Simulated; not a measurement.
# TeClCu3S3I, a composed functional: a self-consistent calculation at fixed positions

Program: an electronic-structure code (development build), plane waves with its own PAW datasets. The cell is a crystal's, with a point defect. It was generated, and needn't be a real material.

## Input

Lengths are in Å, energies in eV and positions fractional. Keys for the starting density, mixing and convergence are left out.

```yaml
crystal:
  lattice:
    - [3.982823, 2.281895, 3.769647]
    - [-3.91636, 2.265985, 3.708852]
    - [0.019453, -4.643621, 3.797921]
  atoms:
    - { symbol: Te, position: [0.252002, 0.256177, 0.251328] }
    - { symbol: Cl, position: [0.562282, 0.593094, 0.567622] }
    - { symbol: Cu, position: [0.783566, 0.205252, 0.790083] }
    - { symbol: Cu, position: [0.759143, 0.786544, 0.199827] }
    - { symbol: Cu, position: [0.18568, 0.809824, 0.745371] }
    - { symbol: S, position: [0.972004, 0.470916, 0.952718] }
    - { symbol: S, position: [0.99504, 0.964626, 0.449179] }
    - { symbol: S, position: [0.441733, 0.964245, 0.977079] }
    - { symbol: I, position: [0.23983, 0.727091, 0.200597] }
kpoints:
  mp_grid: { grid: [3, 3, 3], shift: [0.5, 0.0, 0.0] }
magnetization:
  spin_polarized: false
scf:
  occupations: { method: fermi_dirac }
  lower_state_search: "off"
hamiltonian:
  pseudopotentials: { kind: paw }
  xc: { exchange: { pbe: 0.42, slater: 0.58 }, correlation: pbe }
basis:
  ecutwfc: 420
```

## Result

- Free energy: -37605.9674 eV per cell, -4178.4408 eV per atom (its zero depends on the PAW datasets)
- Energy extrapolated to zero smearing: -37605.8846 eV per cell
- Valence electrons: 115
- k-points at the start of the run: 14
- Spin: not polarised

Electrons near each atom are the smooth valence density's integral over a sphere (radii in Å: Te 1.40, Cl 1.28, Cu 1.40, S 1.32, I 1.40). The spheres may overlap, only waves up to 11 Å⁻¹ are summed, and the values aren't ionic charges.

| Atom | Electrons |
|---|---|
| Te 1 | 14.06 |
| Cl 2 | 6.10 |
| Cu 3 | 18.15 |
| Cu 4 | 18.23 |
| Cu 5 | 18.41 |
| S 6 | 5.15 |
| S 7 | 5.39 |
| S 8 | 5.53 |
| I 9 | 15.44 |

Long-wave Fourier components of the smooth valence density, as its integral over the cell times exp(-iG·r), in electrons:

| h k l | d, Å | Re | Im |
|---|---|---|---|
| 0 0 1 | 5.941 | 13.1 | -6.40 |
| 1 0 0 | 5.880 | 12.0 | -7.81 |
| 0 1 0 | 5.796 | 12.2 | 21.7 |
| 1 0 1 | 4.399 | -7.89 | 8.95 |
| 0 1 1 | 4.348 | 16.4 | 6.96 |
| 1 1 0 | 4.334 | 17.4 | 2.74 |
| 1 0 -1 | 3.990 | 10.6 | -2.46 |
| 0 1 -1 | 3.975 | -12.5 | -4.18 |
| 1 -1 0 | 3.949 | -9.61 | 0.06 |
| 1 1 1 | 3.758 | -0.90 | 46.0 |
| 1 -1 1 | 3.296 | -6.98 | -35.5 |
| 1 1 -1 | 3.291 | -15.0 | -40.2 |
| 1 -1 -1 | 3.282 | -20.4 | 40.6 |
| 0 0 2 | 2.970 | -47.3 | -7.02 |

This state isn't known to be the ground state.
